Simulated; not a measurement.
# BiSr2N, a composed functional: a self-consistent calculation at fixed positions

Program: an electronic-structure code (development build), plane waves with its own PAW datasets. The cell is a known structure type with other elements put in, at an estimated volume. It was generated, and needn't be a real material.

## Input

Lengths are in Å, energies in eV and positions fractional. Keys for the starting density, mixing and convergence are left out.

```yaml
crystal:
  lattice:
    - [3.896501, 0.0, 0.0]
    - [-1.948251, 3.374474, 0.0]
    - [0.0, -2.249646, 7.476994]
  atoms:
    - { symbol: Bi, position: [0.0, 0.0, 0.0] }
    - { symbol: Sr, position: [0.22397, 0.44794, 0.67191] }
    - { symbol: Sr, position: [0.77603, 0.55206, 0.32809] }
    - { symbol: "N", position: [0.5, 0.0, 0.5] }
kpoints:
  mp_grid: { grid: [5, 6, 3], shift: [0.5, 0.0, 0.5] }
magnetization:
  spin_polarized: false
scf:
  occupations: { method: cold, width: 0.0209 }
  lower_state_search: "off"
hamiltonian:
  pseudopotentials: { kind: paw }
  xc: { exchange: { rpw86: 0.51, rpbe: 0.49 }, correlation: pbe }
basis:
  ecutwfc: 420
```

## Result

- Free energy: -19970.0091 eV per cell, -4992.5023 eV per atom (its zero depends on the PAW datasets)
- Energy extrapolated to zero smearing: -19970.0093 eV per cell
- Valence electrons: 40
- k-points at the start of the run: 46
- Spin: not polarised

Electrons near each atom are the smooth valence density's integral over a sphere (radii in Å: Bi 1.40, Sr 1.40, N 1.02). The spheres may overlap, only waves up to 11 Å⁻¹ are summed, and the values aren't ionic charges.

| Atom | Electrons |
|---|---|
| Bi 1 | 12.90 |
| Sr 2 | 8.19 |
| Sr 3 | 8.19 |
| N 4 | 4.70 |

Long-wave Fourier components of the smooth valence density, as its integral over the cell times exp(-iG·r), in electrons:

| h k l | d, Å | Re | Im |
|---|---|---|---|
| 0 0 1 | 7.477 | 0.39 | 0.00 |
| 0 0 2 | 3.739 | 7.26 | 0.00 |
| 0 1 -1 | 3.337 | 6.61 | 0.00 |
| 1 0 0 | 3.337 | 6.62 | 0.00 |
| 1 -1 0 | 3.337 | 6.65 | 0.00 |
| 0 1 0 | 3.231 | 2.74 | 0.00 |
| 1 0 -1 | 3.231 | 2.75 | 0.00 |
| 1 -1 1 | 3.231 | 2.76 | 0.00 |
| 0 1 -2 | 2.891 | 18.1 | 0.00 |
| 1 -1 -1 | 2.891 | 18.1 | 0.00 |
| 1 0 1 | 2.891 | 18.1 | 0.00 |
| 0 1 1 | 2.697 | 9.68 | 0.00 |
| 1 0 -2 | 2.697 | 9.69 | 0.00 |
| 1 -1 2 | 2.697 | 9.69 | 0.00 |

This state isn't known to be the ground state.
